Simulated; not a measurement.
# NiSnHo, r2SCAN: a self-consistent calculation at fixed positions

Program: an electronic-structure code (development build), plane waves with its own PAW datasets. The cell is a known structure type with other elements put in, at an estimated volume. It was generated, and needn't be a real material.

## Input

Lengths are in Å, energies in eV and positions fractional. Keys for the starting density, mixing and convergence are left out.

```yaml
crystal:
  lattice:
    - [0.0, 3.120651, 3.120651]
    - [3.120651, 0.0, 3.120651]
    - [3.120651, 3.120651, 0.0]
  atoms:
    - { symbol: Ni, position: [0.25, 0.25, 0.25] }
    - { symbol: Sn, position: [0.0, 0.0, 0.0] }
    - { symbol: Ho, position: [0.5, 0.5, 0.5] }
kpoints:
  mp_grid: { grid: [5, 5, 5], shift: [0.0, 0.0, 0.0] }
magnetization:
  spin_polarized: false
scf:
  occupations: { method: cold, width: 0.0501 }
  lower_state_search: "off"
hamiltonian:
  pseudopotentials: { kind: paw }
  xc: r2scan
basis:
  ecutwfc: 500
```

## Result

- Free energy: -23213.0693 eV per cell, -7737.6898 eV per atom (its zero depends on the PAW datasets)
- Energy extrapolated to zero smearing: -23213.0652 eV per cell
- Valence electrons: 53
- k-points at the start of the run: 10
- Spin: not polarised

Electrons near each atom are the smooth valence density's integral over a sphere (radii in Å: Ni 1.38, Sn 1.40, Ho 1.40). The spheres may overlap, only waves up to 11 Å⁻¹ are summed, and the values aren't ionic charges.

| Atom | Electrons |
|---|---|
| Ni 1 | 17.84 |
| Sn 2 | 12.41 |
| Ho 3 | 19.02 |

Long-wave Fourier components of the smooth valence density, as the integral over the cell of the density times exp(-iG·r), in electrons:

| h k l | d, Å | Re | Im |
|---|---|---|---|
| 0 0 1 | 3.603 | -5.71 | -14.8 |
| 0 1 0 | 3.603 | -5.71 | -14.8 |
| 1 0 0 | 3.603 | -5.71 | -14.8 |
| 1 1 1 | 3.603 | -5.71 | 14.8 |
| 0 1 1 | 3.121 | 8.41 | 0.00 |
| 1 0 1 | 3.121 | 8.41 | 0.00 |
| 1 1 0 | 3.121 | 8.41 | 0.00 |
| 0 1 -1 | 2.207 | 27.6 | 0.00 |
| 1 0 -1 | 2.207 | 27.6 | 0.00 |
| 1 1 2 | 2.207 | 27.6 | 0.00 |
| 1 2 1 | 2.207 | 27.6 | 0.00 |
| 1 -1 0 | 2.207 | 27.6 | 0.00 |
| 2 1 1 | 2.207 | 27.6 | 0.00 |
| 0 1 2 | 1.882 | -3.92 | 9.87 |

A later search on this cell and these settings reached a state 31 meV per atom lower, so the state above isn't the ground state. Spin polarisation was switched off, and a magnetic state may lie much lower.
